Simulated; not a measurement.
# I2O4Ba2Bi2, a composed functional: a self-consistent calculation at fixed positions

Program: an electronic-structure code (development build), plane waves with its own PAW datasets. The cell is a known structure type with other elements put in, at an estimated volume. It was generated, and needn't be a real material.

## Input

Lengths are in Å, energies in eV and positions fractional. Keys for the starting density, mixing and convergence are left out.

```yaml
crystal:
  lattice:
    - [6.002184, 0.0, 0.0]
    - [3.001092, -6.916877, 0.0]
    - [0.0, 0.0, -5.863175]
  atoms:
    - { symbol: I, position: [0.7445, 0.511, 0.75] }
    - { symbol: I, position: [0.2555, 0.489, 0.25] }
    - { symbol: O, position: [0.247, 0.0, 0.0] }
    - { symbol: O, position: [0.753, 0.0, 0.5] }
    - { symbol: O, position: [0.753, 0.0, 0.0] }
    - { symbol: O, position: [0.247, 0.0, 0.5] }
    - { symbol: Ba, position: [0.405, 0.19, 0.75] }
    - { symbol: Ba, position: [0.595, 0.81, 0.25] }
    - { symbol: Bi, position: [0.0739, 0.8522, 0.75] }
    - { symbol: Bi, position: [0.9261, 0.1478, 0.25] }
kpoints:
  mp_grid: { grid: [3, 3, 3], shift: [0.0, 0.0, 0.5] }
magnetization:
  spin_polarized: false
scf:
  occupations: { method: gaussian, width: 0.0201 }
  lower_state_search: "off"
hamiltonian:
  pseudopotentials: { kind: paw }
  xc:
    exchange: { pbe: { weight: 1.0, kappa: 0.487, mu: 0.1227 } }
    correlation: pbesol
basis:
  ecutwfc: 420
```

## Result

- Free energy: -53287.6108 eV per cell, -5328.7611 eV per atom (its zero depends on the PAW datasets)
- Energy extrapolated to zero smearing: -53287.6108 eV per cell
- Valence electrons: 108
- k-points at the start of the run: 8
- Spin: not polarised

Electrons near each atom are the smooth valence density's integral over a sphere (radii in Å: I 1.40, O 0.95, Ba 1.40, Bi 1.40). The spheres may overlap, only waves up to 11 Å⁻¹ are summed, and the values aren't ionic charges.

| Atom | Electrons |
|---|---|
| I 1 | 15.11 |
| I 2 | 15.11 |
| O 3 | 5.60 |
| O 4 | 5.60 |
| O 5 | 5.60 |
| O 6 | 5.60 |
| Ba 7 | 7.48 |
| Ba 8 | 7.48 |
| Bi 9 | 12.63 |
| Bi 10 | 12.63 |

Long-wave Fourier components of the smooth valence density, as the integral over the cell of the density times exp(-iG·r), in electrons:

| h k l | d, Å | Re | Im |
|---|---|---|---|
| 0 1 0 | 6.917 | 13.9 | 0.00 |
| 1 0 0 | 5.506 | 9.09 | 0.00 |
| 1 1 0 | 5.506 | 9.09 | 0.00 |
| 0 1 1 | 4.473 | -7.95 | 0.00 |
| 0 1 -1 | 4.473 | 7.95 | 0.00 |
| 1 0 1 | 4.014 | -10.0 | 0.00 |
| 1 0 -1 | 4.014 | 10.0 | 0.00 |
| 1 1 1 | 4.014 | 10.0 | 0.00 |
| 1 1 -1 | 4.014 | -10.0 | 0.00 |
| 1 2 0 | 3.657 | 8.10 | 0.00 |
| 1 -1 0 | 3.657 | 8.10 | 0.00 |
| 0 2 0 | 3.458 | 30.4 | 0.00 |
| 1 2 1 | 3.103 | -43.9 | 0.00 |
| 1 2 -1 | 3.103 | 43.9 | 0.00 |

This state isn't known to be the ground state.
